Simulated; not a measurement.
# NiSnF6, PBE: a self-consistent calculation at fixed positions

Program: an electronic-structure code (development build), plane waves with its own PAW datasets. The cell is a slab in vacuum. It was generated, and needn't be a real material.

## Input

Lengths are in Å, energies in eV and positions fractional. Keys for the starting density, mixing and convergence are left out.

```yaml
crystal:
  lattice:
    - [5.038908, 0.0, 0.0]
    - [-2.592416, 4.585897, 0.0]
    - [0.0, 0.0, 14.166359]
  atoms:
    - { symbol: Ni, position: [0.356192, 0.61853, 0.111976] }
    - { symbol: Sn, position: [0.713787, 0.295651, 0.263773] }
    - { symbol: F, position: [0.760158, 0.98213, 0.207791] }
    - { symbol: F, position: [0.081675, 0.843351, 0.09489] }
    - { symbol: F, position: [0.294584, 0.060419, 0.267311] }
    - { symbol: F, position: [0.002472, 0.291884, 0.024048] }
    - { symbol: F, position: [0.646491, 0.400545, 0.137437] }
    - { symbol: F, position: [0.14462, 0.542805, 0.257862] }
kpoints:
  mp_grid: { grid: [4, 4, 1], shift: [0.0, 0.0, 0.0] }
magnetization:
  spin_polarized: false
scf:
  occupations: { method: fermi_dirac }
  lower_state_search: "off"
hamiltonian:
  pseudopotentials: { kind: paw }
  xc: pbe
basis:
  ecutwfc: 420
```

## Result

- Free energy: -16706.8678 eV per cell, -2088.3585 eV per atom (its zero depends on the PAW datasets)
- Energy extrapolated to zero smearing: -16706.7012 eV per cell
- Valence electrons: 74
- k-points at the start of the run: 10
- Spin: not polarised

Electrons near each atom are the smooth valence density's integral over a sphere (radii in Å: Ni 1.38, Sn 1.40, F 0.96). The spheres may overlap, only waves up to 11 Å⁻¹ are summed, and the values aren't ionic charges.

| Atom | Electrons |
|---|---|
| Ni 1 | 16.67 |
| Sn 2 | 12.92 |
| F 3 | 6.69 |
| F 4 | 6.49 |
| F 5 | 6.71 |
| F 6 | 6.48 |
| F 7 | 6.69 |
| F 8 | 6.70 |

Long-wave Fourier components of the smooth valence density, as the integral over the cell of the density times exp(-iG·r), in electrons:

| h k l | d, Å | Re | Im |
|---|---|---|---|
| 0 0 1 | 14.166 | 30.4 | -55.5 |
| 0 0 2 | 7.083 | -20.4 | -30.7 |
| 0 0 3 | 4.722 | -7.92 | 1.42 |
| 0 1 0 | 4.586 | -11.4 | -4.09 |
| 1 -1 0 | 4.446 | -14.4 | 7.32 |
| 1 0 0 | 4.386 | -1.11 | -5.16 |
| 0 1 1 | 4.363 | -12.8 | 11.3 |
| 0 1 -1 | 4.363 | -5.25 | -1.47 |
| 1 -1 1 | 4.242 | 0.23 | 23.3 |
| 1 -1 -1 | 4.242 | -1.70 | -1.90 |
| 1 0 1 | 4.190 | 0.52 | -2.11 |
| 1 0 -1 | 4.190 | 2.39 | -11.4 |
| 0 1 2 | 3.849 | 7.95 | 17.4 |
| 0 1 -2 | 3.849 | -15.0 | -2.56 |

This state isn't known to be the ground state. Spin polarisation was switched off, and a magnetic state may lie much lower.
